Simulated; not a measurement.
# Cr2F8Sr2, PBE: a self-consistent calculation at fixed positions

Program: an electronic-structure code (development build), plane waves with its own PAW datasets. The cell is strained, with displaced atoms. It was generated, and needn't be a real material.

## Input

Lengths are in Å, energies in eV and positions fractional. Keys for the starting density, mixing and convergence are left out.

```yaml
crystal:
  lattice:
    - [-0.055408, 5.78491, -0.016027]
    - [5.768855, -0.055408, -0.02483]
    - [2.880622, 2.880177, -5.584617]
  atoms:
    - { symbol: Cr, position: [0.983055, 0.004323, 0.004978] }
    - { symbol: Cr, position: [0.518147, 0.575795, 0.91386] }
    - { symbol: F, position: [0.424369, 0.475373, 0.719158] }
    - { symbol: F, position: [0.557456, 0.173957, 0.254596] }
    - { symbol: F, position: [0.805922, 0.77453, 0.754576] }
    - { symbol: F, position: [0.15025, 0.564908, 0.275376] }
    - { symbol: F, position: [0.93411, 0.309503, 0.772558] }
    - { symbol: F, position: [0.069821, 0.09486, 0.226533] }
    - { symbol: F, position: [0.22268, 0.956519, 0.765944] }
    - { symbol: F, position: [0.714525, 0.729785, 0.223277] }
    - { symbol: Sr, position: [0.832369, 0.268176, 0.425183] }
    - { symbol: Sr, position: [0.220036, 0.749614, 0.512565] }
kpoints:
  mp_grid: { grid: [4, 4, 3], shift: [0.0, 0.0, 0.0] }
magnetization:
  spin_polarized: false
scf:
  occupations: { method: fermi_dirac }
  lower_state_search: "off"
hamiltonian:
  pseudopotentials: { kind: paw }
  xc: pbe
basis:
  ecutwfc: 420
```

## Result

- Free energy: -20316.0491 eV per cell, -1693.0041 eV per atom (its zero depends on the PAW datasets)
- Energy extrapolated to zero smearing: -20315.7219 eV per cell
- Valence electrons: 104
- k-points at the start of the run: 26
- Spin: not polarised

Electrons near each atom are the smooth valence density's integral over a sphere (radii in Å: Cr 1.40, F 0.96, Sr 1.40). The spheres may overlap, only waves up to 11 Å⁻¹ are summed, and the values aren't ionic charges.

| Atom | Electrons |
|---|---|
| Cr 1 | 14.14 |
| Cr 2 | 14.14 |
| F 3 | 6.72 |
| F 4 | 6.67 |
| F 5 | 6.87 |
| F 6 | 6.75 |
| F 7 | 6.72 |
| F 8 | 6.76 |
| F 9 | 6.74 |
| F 10 | 6.75 |
| Sr 11 | 8.31 |
| Sr 12 | 8.10 |

Long-wave Fourier components of the smooth valence density, as its integral over the cell times exp(-iG·r), in electrons:

| h k l | d, Å | Re | Im |
|---|---|---|---|
| 0 0 1 | 5.564 | 9.54 | 2.98 |
| 1 0 1 | 5.144 | 3.45 | -0.62 |
| 0 1 1 | 5.139 | -1.65 | -5.00 |
| 1 0 0 | 5.120 | 10.5 | 1.69 |
| 0 1 0 | 5.103 | 0.50 | 5.72 |
| 1 -1 0 | 4.124 | 18.2 | 6.14 |
| 1 1 1 | 4.045 | 18.5 | 3.04 |
| 1 -1 -1 | 3.317 | 27.6 | -7.64 |
| 1 -1 1 | 3.310 | 28.9 | 13.4 |
| 1 1 2 | 3.288 | 30.4 | 5.82 |
| 1 1 0 | 3.256 | 25.1 | -7.13 |
| 0 1 2 | 3.132 | 6.64 | -5.35 |
| 1 0 2 | 3.131 | -0.84 | -4.81 |
| 1 0 -1 | 3.114 | -2.62 | 9.62 |

This state isn't known to be the ground state.
